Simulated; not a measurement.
# ScO6C3H3, a composed functional: a self-consistent calculation at fixed positions

Program: an electronic-structure code (development build), plane waves with its own PAW datasets. The cell is a known structure type with other elements put in, at an estimated volume. It was generated, and needn't be a real material.

## Input

Lengths are in Å, energies in eV and positions fractional. Keys for the starting density, mixing and convergence are left out.

```yaml
crystal:
  lattice:
    - [5.047984, 2.91445, 1.283581]
    - [-5.047984, 2.91445, 1.283581]
    - [0.0, -5.82891, 1.283581]
  atoms:
    - { symbol: Sc, position: [0.8458, 0.8457, 0.8458] }
    - { symbol: O, position: [0.9631, 0.5658, 0.9631] }
    - { symbol: O, position: [0.9631, 0.9631, 0.5658] }
    - { symbol: O, position: [0.5658, 0.9631, 0.9631] }
    - { symbol: O, position: [0.2575, 0.514, 0.2575] }
    - { symbol: O, position: [0.2575, 0.2575, 0.514] }
    - { symbol: O, position: [0.514, 0.2575, 0.2575] }
    - { symbol: C, position: [0.2319, 0.6942, 0.2319] }
    - { symbol: C, position: [0.2319, 0.2319, 0.6942] }
    - { symbol: C, position: [0.6942, 0.2319, 0.2319] }
    - { symbol: H, position: [0.468779, 0.984352, 0.468779] }
    - { symbol: H, position: [0.468779, 0.468779, 0.984351] }
    - { symbol: H, position: [0.984352, 0.468779, 0.468779] }
kpoints:
  mp_grid: { grid: [5, 5, 5], shift: [0.5, 0.5, 0.5] }
magnetization:
  spin_polarized: false
scf:
  occupations: { method: fermi_dirac }
  lower_state_search: "off"
hamiltonian:
  pseudopotentials: { kind: paw }
  xc: { exchange: { pbe: 0.34, slater: 0.66 }, correlation: pbe }
basis:
  ecutwfc: 420
```

## Result

- Free energy: -6189.4499 eV per cell, -476.1115 eV per atom (its zero depends on the PAW datasets)
- Energy extrapolated to zero smearing: -6189.4499 eV per cell
- Valence electrons: 62
- k-points at the start of the run: 39
- Spin: not polarised

Electrons near each atom are the smooth valence density's integral over a sphere (radii in Å: Sc 1.40, O 0.95, C 1.06, H 0.66). The spheres may overlap, only waves up to 11 Å⁻¹ are summed, and the values aren't ionic charges.

| Atom | Electrons |
|---|---|
| Sc 1 | 9.28 |
| O 2 | 6.06 |
| O 3 | 6.06 |
| O 4 | 6.06 |
| O 5 | 6.02 |
| O 6 | 6.02 |
| O 7 | 6.02 |
| C 8 | 6.23 |
| C 9 | 6.23 |
| C 10 | 6.23 |
| H 11 | 0.96 |
| H 12 | 0.96 |
| H 13 | 0.96 |

Long-wave Fourier components of the smooth valence density, as its integral over the cell times exp(-iG·r), in electrons:

| h k l | d, Å | Re | Im |
|---|---|---|---|
| 0 1 -1 | 5.048 | 6.49 | 0.01 |
| 1 -1 0 | 5.048 | 6.49 | -0.01 |
| 1 0 -1 | 5.048 | 6.49 | 0.00 |
| 0 0 1 | 3.524 | 2.63 | -2.11 |
| 1 0 0 | 3.524 | 2.63 | -2.11 |
| 0 1 0 | 3.524 | 2.63 | -2.11 |
| 1 -2 1 | 2.914 | -7.34 | -1.16 |
| 1 1 -2 | 2.914 | -7.34 | -1.15 |
| 2 -1 -1 | 2.914 | -7.34 | 1.15 |
| 1 -1 1 | 2.890 | -10.7 | 12.0 |
| 1 1 -1 | 2.890 | -10.7 | 12.0 |
| 1 -1 -1 | 2.890 | -10.7 | -12.0 |
| 0 2 -2 | 2.524 | 14.1 | 0.01 |
| 2 -2 0 | 2.524 | 14.1 | -0.01 |

This state isn't known to be the ground state.
